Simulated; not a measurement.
# Cu2N2, PBE +U: a self-consistent calculation at fixed positions

Program: an electronic-structure code (development build), plane waves with its own PAW datasets. The cell is a known structure type with other elements put in, at an estimated volume. It was generated, and needn't be a real material.

## Input

Lengths are in Å, energies in eV and positions fractional. Keys for the starting density, mixing and convergence are left out.

```yaml
crystal:
  lattice:
    - [4.02923006, 2.01461503, 2.01461503]
    - [2.01461503, 4.02923006, 2.01461503]
    - [2.01461503, 2.01461503, 4.02923006]
  atoms:
    - { symbol: Cu, position: [0.0, 0.0, 0.0], spin: 2.0 }
    - { symbol: Cu, position: [0.5, 0.5, 0.5], spin: 2.0 }
    - { symbol: "N", position: [0.25, 0.25, 0.25] }
    - { symbol: "N", position: [0.75, 0.75, 0.75] }
kpoints:
  mp_grid: { grid: [7, 7, 7], shift: [0.5, 0.5, 0.5] }
magnetization:
  spin_polarized: true
scf:
  occupations: { method: fermi_dirac }
hamiltonian:
  pseudopotentials: { kind: paw }
  xc: pbe
  hubbard:
    projectors: all-electron-ortho-atomic
    sites: [{ species: Cu, l: d, u_eff: 4.8 }]
basis:
  ecutwfc: 420
```

## Result

- Free energy: -14011.3093 eV per cell, -3502.8273 eV per atom (its zero depends on the PAW datasets)
- Energy extrapolated to zero smearing: -14011.2773 eV per cell
- Valence electrons: 48
- k-points at the start of the run: 44
- Spin: collinear, with every site's spin moment under 0.01 μB

Electrons near each atom are the smooth valence density's integral over a sphere (radii in Å: Cu 1.40, N 1.02). The spheres may overlap, only waves up to 11 Å⁻¹ are summed, and the values aren't ionic charges.

| Atom | Electrons |
|---|---|
| Cu 1 | 19.42 |
| Cu 2 | 19.42 |
| N 3 | 4.83 |
| N 4 | 4.83 |

Long-wave Fourier components of the smooth valence density, as its integral over the cell times exp(-iG·r), in electrons:

| h k l | d, Å | Re | Im |
|---|---|---|---|
| 0 1 1 | 2.326 | 20.2 | 0.00 |
| 1 0 1 | 2.326 | 20.2 | 0.00 |
| 1 1 0 | 2.326 | 20.2 | 0.00 |
| 2 2 2 | 2.326 | 20.2 | 0.00 |
| 1 1 2 | 2.015 | 27.0 | 0.00 |
| 1 2 1 | 2.015 | 27.0 | 0.00 |
| 2 1 1 | 2.015 | 27.0 | 0.00 |
| 0 1 -1 | 1.425 | 17.9 | 0.00 |
| 1 0 -1 | 1.425 | 17.9 | 0.00 |
| 1 -1 0 | 1.425 | 17.9 | 0.00 |
| 2 3 3 | 1.425 | 17.9 | 0.00 |
| 3 2 3 | 1.425 | 17.9 | 0.00 |
| 3 3 2 | 1.425 | 17.9 | 0.00 |
| 0 0 2 | 1.215 | 11.8 | 0.00 |

This state isn't known to be the ground state.
